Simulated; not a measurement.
# NiHYb, r2SCAN +U: a self-consistent calculation at fixed positions

Program: an electronic-structure code (development build), plane waves with its own PAW datasets. The cell is a known structure type with other elements put in, at an estimated volume. It was generated, and needn't be a real material.

## Input

Lengths are in Å, energies in eV and positions fractional. Keys for the starting density, mixing and convergence are left out.

```yaml
crystal:
  lattice:
    - [2.074033, 3.592326, 0.0]
    - [-2.074033, 3.592326, 0.0]
    - [0.0, 0.0, 3.907438]
  atoms:
    - { symbol: Ni, position: [0.6667, 0.6666, 0.0] }
    - { symbol: H, position: [0.6667, 0.6666, 0.5] }
    - { symbol: Yb, position: [0.0, 0.0, 0.5] }
kpoints:
  mp_grid: { grid: [5, 5, 5], shift: [0.0, 0.0, 0.0] }
magnetization:
  spin_polarized: false
scf:
  occupations: { method: fermi_dirac, width: 0.0283 }
hamiltonian:
  pseudopotentials: { kind: paw }
  xc: r2scan
  hubbard:
    projectors: atomic
    sites:
      - { species: Ni, l: d, u_eff: 2.73 }
      - { species: Yb, l: f, u_eff: 2.39 }
basis:
  ecutwfc: 500
```

## Result

- Free energy: -19665.8086 eV per cell, -6555.2695 eV per atom (its zero depends on the PAW datasets)
- Energy extrapolated to zero smearing: -19665.8056 eV per cell
- Valence electrons: 43
- k-points at the start of the run: 27
- Spin: not polarised

Electrons near each atom are the smooth valence density's integral over a sphere (radii in Å: Ni 1.38, H 0.66, Yb 1.40). The spheres may overlap, only waves up to 11 Å⁻¹ are summed, and the values aren't ionic charges.

| Atom | Electrons |
|---|---|
| Ni 1 | 17.38 |
| H 2 | 0.63 |
| Yb 3 | 22.04 |

Eigenvalues of the Hubbard occupation matrices (for one spin):

- Ni 1 3d: 0.83 0.95 0.95 0.96 0.96
- Yb 3 4f: 0.99 0.99 0.99 0.99 0.99 0.99 0.99

Long-wave Fourier components of the smooth valence density, as its integral over the cell times exp(-iG·r), in electrons:

| h k l | d, Å | Re | Im |
|---|---|---|---|
| 0 0 1 | 3.907 | -4.21 | 0.00 |
| 0 1 0 | 3.592 | 10.3 | 13.5 |
| 1 0 0 | 3.592 | 10.3 | 13.5 |
| 1 1 0 | 3.592 | 10.3 | -13.5 |
| 0 1 1 | 2.645 | -21.4 | 10.5 |
| 0 1 -1 | 2.645 | -21.4 | 10.5 |
| 1 0 1 | 2.645 | -21.4 | 10.5 |
| 1 0 -1 | 2.645 | -21.4 | 10.5 |
| 1 1 1 | 2.645 | -21.4 | -10.5 |
| 1 1 -1 | 2.645 | -21.4 | -10.5 |
| 1 2 0 | 2.074 | 23.8 | 0.01 |
| 1 -1 0 | 2.074 | 23.8 | -0.01 |
| 2 1 0 | 2.074 | 23.8 | 0.00 |
| 0 0 2 | 1.954 | 22.5 | 0.00 |

This state isn't known to be the ground state.
